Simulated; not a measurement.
# In3ClNd, PBE with spin-orbit coupling: a self-consistent calculation at fixed positions

Program: an electronic-structure code (development build), plane waves with its own PAW datasets. The cell is a known structure type with other elements put in, then strained and with its atoms displaced. It was generated, and needn't be a real material.

## Input

Lengths are in Å, energies in eV and positions fractional. Keys for the starting density, mixing and convergence are left out.

```yaml
crystal:
  lattice:
    - [4.834457, 0.003037, 0.010022]
    - [0.003037, 4.834797, -0.000805]
    - [0.010022, -0.000805, 4.846197]
  atoms:
    - { symbol: In, position: [0.492906, 0.488559, 0.01005] }
    - { symbol: In, position: [0.006387, 0.507242, 0.495775] }
    - { symbol: In, position: [0.500897, 0.014485, 0.499965] }
    - { symbol: Cl, position: [0.503542, 0.50346, 0.501662] }
    - { symbol: Nd, position: [0.993465, 0.009568, 0.001996], spin: 3, spin_axis: [-0.63072, 0.48421, -0.60641] }
kpoints:
  mp_grid: { grid: [4, 4, 4], shift: [0.0, 0.5, 0.5] }
magnetization:
  noncollinear: true
  spin_orbit: true
scf:
  occupations: { method: fermi_dirac, width: 0.122 }
hamiltonian:
  pseudopotentials: { kind: paw_fr }
  xc: pbe
basis:
  ecutwfc: 420
```

## Result

- Free energy: -25214.7249 eV per cell, -5042.9450 eV per atom (its zero depends on the PAW datasets)
- Energy extrapolated to zero smearing: -25214.5810 eV per cell
- Valence electrons: 60
- k-points at the start of the run: 64
- Spin: spinor wavefunctions
- Total spin moment of the cell: about (-2.5, -1.2, -2.0) μB

Electrons near each atom are the smooth valence density's integral over a sphere (radii in Å: In 1.40, Cl 1.28, Nd 1.40). The spheres may overlap, only waves up to 11 Å⁻¹ are summed, and the values aren't ionic charges. The spin moments are the program's own, under a smooth weight round each atom that overlaps its neighbours', so an atom can show some of a neighbour's spin and they needn't add up to the total.

| Atom | Electrons | Spin moment (x, y, z), μB |
|---|---|---|
| In 1 | 11.65 | 0.00, 0.00, 0.00 |
| In 2 | 11.65 | 0.00, 0.00, 0.00 |
| In 3 | 11.66 | 0.00, 0.00, 0.00 |
| Cl 4 | 6.76 | 0.00, 0.00, 0.00 |
| Nd 5 | 11.54 | -2.21, -1.06, -1.77 |

Long-wave Fourier components of the smooth valence density, as its integral over the cell times exp(-iG·r), in electrons:

| h k l | d, Å | Re | Im |
|---|---|---|---|
| 0 0 1 | 4.846 | -5.46 | -0.99 |
| 0 1 0 | 4.835 | -5.46 | -1.69 |
| 1 0 0 | 4.834 | -5.45 | -0.28 |
| 1 0 1 | 3.430 | 3.22 | 0.30 |
| 0 1 -1 | 3.423 | 3.29 | -1.38 |
| 0 1 1 | 3.422 | 3.21 | -0.17 |
| 1 1 0 | 3.421 | 3.21 | 2.18 |
| 1 -1 0 | 3.416 | 3.19 | -0.22 |
| 1 0 -1 | 3.416 | 3.26 | -0.03 |
| 1 1 1 | 2.798 | 23.9 | -0.74 |
| 1 -1 1 | 2.796 | 23.9 | 0.75 |
| 1 1 -1 | 2.791 | 23.7 | -0.15 |
| 1 -1 -1 | 2.788 | 23.8 | 1.34 |
| 0 0 2 | 2.423 | 25.5 | -0.62 |

This state isn't known to be the ground state. An open f shell has many self-consistent states, and a run often ends in a higher one.
